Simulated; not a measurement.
# S4SnSb2Cd, PBE: a self-consistent calculation at fixed positions

Program: an electronic-structure code (development build), plane waves with its own PAW datasets. The cell is a crystal's, with a point defect. It was generated, and needn't be a real material.

## Input

Lengths are in Å, energies in eV and positions fractional. Keys for the starting density, mixing and convergence are left out.

```yaml
crystal:
  lattice:
    - [4.581644, 4.726964, 0.191314]
    - [4.658695, -4.802879, -0.33807]
    - [4.701166, -0.300756, -5.055556]
  atoms:
    - { symbol: S, position: [0.972389, 0.971473, 0.536867] }
    - { symbol: Sn, position: [0.270259, 0.746041, 0.023868] }
    - { symbol: Sb, position: [0.780524, 0.194964, 0.994057] }
    - { symbol: Sb, position: [0.537943, 0.502988, 0.454026] }
    - { symbol: S, position: [0.651298, 0.86082, 0.967104] }
    - { symbol: S, position: [0.161459, 0.424497, 0.017581] }
    - { symbol: S, position: [0.293061, 0.044118, 0.57778] }
    - { symbol: Cd, position: [0.990163, 0.716657, 0.402363] }
kpoints:
  mp_grid: { grid: [3, 4, 4], shift: [0.0, 0.0, 0.5] }
magnetization:
  spin_polarized: false
scf:
  occupations: { method: fermi_dirac }
  lower_state_search: "off"
hamiltonian:
  pseudopotentials: { kind: paw }
  xc: pbe
basis:
  ecutwfc: 420
```

## Result

- Free energy: -30852.0658 eV per cell, -3856.5082 eV per atom (its zero depends on the PAW datasets)
- Energy extrapolated to zero smearing: -30851.9683 eV per cell
- Valence electrons: 88
- k-points at the start of the run: 24
- Spin: not polarised

Electrons near each atom are the smooth valence density's integral over a sphere (radii in Å: S 1.32, Sn 1.40, Sb 1.40, Cd 1.40). The spheres may overlap, only waves up to 11 Å⁻¹ are summed, and the values aren't ionic charges.

| Atom | Electrons |
|---|---|
| S 1 | 5.26 |
| Sn 2 | 12.60 |
| Sb 3 | 12.90 |
| Sb 4 | 12.88 |
| S 5 | 5.40 |
| S 6 | 5.27 |
| S 7 | 5.17 |
| Cd 8 | 18.99 |

Long-wave Fourier components of the smooth valence density, as its integral over the cell times exp(-iG·r), in electrons:

| h k l | d, Å | Re | Im |
|---|---|---|---|
| 0 1 1 | 5.800 | 20.8 | -2.78 |
| 1 0 0 | 5.617 | 9.52 | 0.77 |
| 1 0 1 | 5.351 | -5.21 | -6.54 |
| 0 1 0 | 5.296 | -4.28 | 17.9 |
| 0 0 1 | 4.958 | -1.95 | -10.9 |
| 1 -1 0 | 4.744 | -6.85 | -7.29 |
| 1 1 1 | 4.618 | 15.0 | -7.57 |
| 1 -1 -1 | 3.628 | -20.3 | 29.7 |
| 1 1 2 | 3.433 | 7.20 | 3.54 |
| 0 2 1 | 3.332 | -21.3 | 11.8 |
| 1 1 0 | 3.329 | 19.2 | 12.3 |
| 2 0 1 | 3.287 | -40.1 | -9.66 |
| 1 -1 1 | 3.257 | -33.4 | 28.2 |
| 0 1 2 | 3.084 | -13.7 | -4.70 |

This state isn't known to be the ground state.
